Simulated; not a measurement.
# TaPbSe2, r2SCAN: a self-consistent calculation at fixed positions

Program: an electronic-structure code (development build), plane waves with its own PAW datasets. The cell is a crystal's, with a point defect. It was generated, and needn't be a real material.

## Input

Lengths are in Å, energies in eV and positions fractional. Keys for the starting density, mixing and convergence are left out.

```yaml
crystal:
  lattice:
    - [3.42127, 0.021934, -0.022685]
    - [-1.69164, 2.95191, -0.002374]
    - [-0.061659, -0.043049, 9.246552]
  atoms:
    - { symbol: Ta, position: [0.351252, 0.672038, 0.497356] }
    - { symbol: Pb, position: [0.989795, 0.017162, 0.300237] }
    - { symbol: Se, position: [0.039094, 0.00325, 0.684412] }
    - { symbol: Se, position: [0.982344, 0.947163, 0.009566] }
kpoints:
  mp_grid: { grid: [6, 6, 2], shift: [0.0, 0.0, 0.5] }
magnetization:
  spin_polarized: false
scf:
  occupations: { method: gaussian, width: 0.0221 }
  lower_state_search: "off"
hamiltonian:
  pseudopotentials: { kind: paw }
  xc: r2scan
basis:
  ecutwfc: 500
```

## Result

- Free energy: -32820.6340 eV per cell, -8205.1585 eV per atom (its zero depends on the PAW datasets)
- Energy extrapolated to zero smearing: -32820.6334 eV per cell
- Valence electrons: 59
- k-points at the start of the run: 36
- Spin: not polarised

Electrons near each atom are the smooth valence density's integral over a sphere (radii in Å: Ta 1.40, Pb 1.40, Se 1.40). The spheres may overlap, only waves up to 11 Å⁻¹ are summed, and the values aren't ionic charges.

| Atom | Electrons |
|---|---|
| Ta 1 | 11.34 |
| Pb 2 | 12.35 |
| Se 3 | 15.11 |
| Se 4 | 14.68 |

Long-wave Fourier components of the smooth valence density, as the integral over the cell of the density times exp(-iG·r), in electrons:

| h k l | d, Å | Re | Im |
|---|---|---|---|
| 0 0 1 | 9.246 | -6.81 | 0.59 |
| 0 0 2 | 4.623 | 5.33 | -4.95 |
| 0 0 3 | 3.082 | 21.0 | -1.52 |
| 1 0 0 | 2.979 | 24.7 | -6.24 |
| 0 1 0 | 2.963 | 25.2 | 8.21 |
| 1 -1 0 | 2.946 | 25.3 | 2.36 |
| 1 0 -1 | 2.849 | 4.98 | 4.90 |
| 0 1 -1 | 2.829 | 6.52 | -4.10 |
| 1 0 1 | 2.822 | 10.4 | 8.99 |
| 0 1 1 | 2.814 | 6.09 | 0.77 |
| 1 -1 -1 | 2.813 | 3.24 | -9.35 |
| 1 -1 1 | 2.802 | 9.68 | -4.91 |
| 1 0 -2 | 2.523 | -3.20 | 2.75 |
| 0 1 -2 | 2.505 | -5.31 | 12.9 |

This state isn't known to be the ground state.
